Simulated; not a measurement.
# GaW3, r2SCAN: a self-consistent calculation at fixed positions

Program: an electronic-structure code (development build), plane waves with its own PAW datasets. The cell is a known structure type with other elements put in, at an estimated volume. It was generated, and needn't be a real material.

## Input

Lengths are in Å, energies in eV and positions fractional. Keys for the starting density, mixing and convergence are left out.

```yaml
crystal:
  lattice:
    - [4.06095763, 0.0, 0.0]
    - [0.0, 4.06095763, 0.0]
    - [0.0, 0.0, 4.1136617]
  atoms:
    - { symbol: Ga, position: [0.0, 0.0, 0.0] }
    - { symbol: W, position: [0.0, 0.5, 0.5] }
    - { symbol: W, position: [0.5, 0.0, 0.5] }
    - { symbol: W, position: [0.5, 0.5, 0.0] }
kpoints:
  mp_grid: { grid: [5, 5, 5], shift: [0.0, 0.0, 0.0] }
magnetization:
  spin_polarized: false
scf:
  occupations: { method: methfessel_paxton, width: 0.0566 }
  lower_state_search: "off"
hamiltonian:
  pseudopotentials: { kind: paw }
  xc: r2scan
basis:
  ecutwfc: 500
```

## Result

- Free energy: -34980.6775 eV per cell, -8745.1694 eV per atom (its zero depends on the PAW datasets)
- Energy extrapolated to zero smearing: -34980.6775 eV per cell
- Valence electrons: 55
- k-points at the start of the run: 18
- Spin: not polarised

Electrons near each atom are the smooth valence density's integral over a sphere (radii in Å: Ga 1.40, W 1.40). The spheres may overlap, only waves up to 11 Å⁻¹ are summed, and the values aren't ionic charges.

| Atom | Electrons |
|---|---|
| Ga 1 | 12.32 |
| W 2 | 12.35 |
| W 3 | 12.35 |
| W 4 | 12.35 |

Long-wave Fourier components of the smooth valence density, as its integral over the cell times exp(-iG·r), in electrons:

| h k l | d, Å | Re | Im |
|---|---|---|---|
| 0 0 1 | 4.114 | 0.74 | 0.00 |
| 0 1 0 | 4.061 | 0.78 | 0.00 |
| 1 0 0 | 4.061 | 0.78 | 0.00 |
| 0 1 1 | 2.890 | 1.94 | 0.00 |
| 0 1 -1 | 2.890 | 1.94 | 0.00 |
| 1 0 1 | 2.890 | 1.94 | 0.00 |
| 1 0 -1 | 2.890 | 1.94 | 0.00 |
| 1 1 0 | 2.872 | 1.96 | 0.00 |
| 1 -1 0 | 2.872 | 1.96 | 0.00 |
| 1 1 1 | 2.355 | 23.4 | 0.00 |
| 1 1 -1 | 2.355 | 23.4 | 0.00 |
| 1 -1 1 | 2.355 | 23.4 | 0.00 |
| 1 -1 -1 | 2.355 | 23.4 | 0.00 |
| 0 0 2 | 2.057 | 19.3 | 0.00 |

This state isn't known to be the ground state.
